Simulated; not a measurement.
# Bi4Th2, PBEsol: a self-consistent calculation at fixed positions

Program: an electronic-structure code (development build), plane waves with its own PAW datasets. The cell matches entry 9008341 of the Crystallography Open Database, at 1.031 times its volume per atom.

## Input

Lengths are in Å, energies in eV and positions fractional. Keys for the starting density, mixing and convergence are left out.

```yaml
crystal:
  lattice:
    - [4.537467, 0.0, 0.0]
    - [0.0, 4.537467, 0.0]
    - [0.0, 0.0, 9.392111]
  atoms:
    - { symbol: Bi, position: [0.0, 0.0, 0.0] }
    - { symbol: Bi, position: [0.5, 0.5, 0.0] }
    - { symbol: Bi, position: [0.5, 0.0, 0.63] }
    - { symbol: Bi, position: [0.0, 0.5, 0.37] }
    - { symbol: Th, position: [0.5, 0.0, 0.28] }
    - { symbol: Th, position: [0.0, 0.5, 0.72] }
kpoints:
  mp_grid: { grid: [4, 4, 2], shift: [0.0, 0.0, 0.5] }
magnetization:
  spin_polarized: false
scf:
  occupations: { method: cold, width: 0.0826 }
  lower_state_search: "off"
hamiltonian:
  pseudopotentials: { kind: paw }
  xc: pbesol
basis:
  ecutwfc: 420
```

## Result

- Free energy: -75083.5560 eV per cell, -12513.9260 eV per atom (its zero depends on the PAW datasets)
- Energy extrapolated to zero smearing: -75083.5566 eV per cell
- Valence electrons: 84
- k-points at the start of the run: 6
- Spin: not polarised

Electrons near each atom are the smooth valence density's integral over a sphere (radii in Å: Bi 1.40, Th 1.40). The spheres may overlap, only waves up to 11 Å⁻¹ are summed, and the values aren't ionic charges.

| Atom | Electrons |
|---|---|
| Bi 1 | 12.90 |
| Bi 2 | 12.90 |
| Bi 3 | 12.99 |
| Bi 4 | 12.99 |
| Th 5 | 8.47 |
| Th 6 | 8.47 |

Long-wave Fourier components of the smooth valence density, as its integral over the cell times exp(-iG·r), in electrons:

| h k l | d, Å | Re | Im |
|---|---|---|---|
| 0 0 1 | 9.392 | 4.76 | 0.00 |
| 0 0 2 | 4.696 | 7.66 | 0.00 |
| 0 1 1 | 4.086 | 0.00 | 3.08 |
| 0 1 -1 | 4.086 | 0.00 | -3.08 |
| 1 0 1 | 4.086 | 0.00 | -3.08 |
| 1 0 -1 | 4.086 | 0.00 | 3.08 |
| 0 1 2 | 3.263 | 0.00 | -14.0 |
| 0 1 -2 | 3.263 | 0.00 | 14.0 |
| 1 0 2 | 3.263 | 0.00 | 14.0 |
| 1 0 -2 | 3.263 | 0.00 | -14.0 |
| 1 1 0 | 3.208 | -8.51 | 0.00 |
| 1 -1 0 | 3.208 | -8.51 | 0.00 |
| 0 0 3 | 3.131 | 33.4 | 0.00 |
| 1 1 1 | 3.036 | 28.4 | 0.00 |

This state isn't known to be the ground state.
